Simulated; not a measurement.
# H3Eu2, PBEsol +U with spin-orbit coupling: a self-consistent calculation at fixed positions

Program: an electronic-structure code (development build), plane waves with its own PAW datasets. The cell is a known structure type with other elements put in, then strained and with its atoms displaced. It was generated, and needn't be a real material.

## Input

Lengths are in Å, energies in eV and positions fractional. Keys for the starting density, mixing and convergence are left out.

```yaml
crystal:
  lattice:
    - [3.961483, 0.014731, -0.005871]
    - [0.014731, 4.062063, -0.070238]
    - [-0.005871, -0.070238, 4.119998]
  atoms:
    - { symbol: H, position: [0.520437, 0.011035, 0.997484] }
    - { symbol: H, position: [0.998283, 0.51413, 0.001768] }
    - { symbol: H, position: [0.002315, 0.987958, 0.50379] }
    - { symbol: Eu, position: [0.007595, 0.009736, 0.996342] }
    - { symbol: Eu, position: [0.494176, 0.493122, 0.494702] }
kpoints:
  mp_grid: { grid: [5, 5, 5], shift: [0.5, 0.0, 0.5] }
magnetization:
  noncollinear: true
  spin_orbit: true
scf:
  occupations: { method: cold, width: 0.0329 }
hamiltonian:
  pseudopotentials: { kind: paw_fr }
  xc: pbesol
  hubbard:
    projectors: all-electron-ortho-atomic
    sites: [{ species: Eu, l: f, u_eff: 4.7 }]
basis:
  ecutwfc: 420
```

## Result

- Free energy: -17382.1699 eV per cell, -3476.4340 eV per atom (its zero depends on the PAW datasets)
- Energy extrapolated to zero smearing: -17382.1700 eV per cell
- Valence electrons: 37
- k-points at the start of the run: 63
- Spin: spinor wavefunctions, with every site's spin moment under 0.01 μB

Electrons near each atom are the smooth valence density's integral over a sphere (radii in Å: H 0.66, Eu 1.40). The spheres may overlap, only waves up to 11 Å⁻¹ are summed, and the values aren't ionic charges.

| Atom | Electrons |
|---|---|
| H 1 | 0.69 |
| H 2 | 0.67 |
| H 3 | 0.66 |
| Eu 4 | 15.03 |
| Eu 5 | 14.57 |

Eigenvalues of the Hubbard occupation matrices (spin and orbital together):

- Eu 4 4f: 0.01 0.01 0.01 0.01 0.02 0.02 0.02 0.02 0.99 0.99 0.99 0.99 1.00 1.00
- Eu 5 4f: 0.01 0.01 0.02 0.02 0.03 0.03 0.04 0.04 1.00 1.00 1.00 1.00 1.00 1.00

Long-wave Fourier components of the smooth valence density, as its integral over the cell times exp(-iG·r), in electrons:

| h k l | d, Å | Re | Im |
|---|---|---|---|
| 0 0 1 | 4.118 | 0.99 | -0.10 |
| 0 1 0 | 4.060 | 0.94 | -1.17 |
| 1 0 0 | 3.961 | 0.96 | -0.89 |
| 0 1 -1 | 2.942 | 17.9 | -0.77 |
| 1 0 -1 | 2.859 | 17.4 | -0.50 |
| 1 0 1 | 2.851 | 17.3 | 0.51 |
| 1 1 0 | 2.846 | 17.3 | -0.03 |
| 0 1 1 | 2.843 | 17.3 | 0.34 |
| 1 -1 0 | 2.825 | 17.2 | -0.03 |
| 1 1 -1 | 2.370 | -1.78 | -1.20 |
| 1 -1 1 | 2.354 | -1.72 | 0.11 |
| 1 1 1 | 2.313 | -1.66 | -1.29 |
| 1 -1 -1 | 2.306 | -1.68 | 0.23 |
| 0 0 2 | 2.059 | 13.7 | 0.66 |

A later search on this cell and these settings reached a lower state, so the state above isn't the ground state.
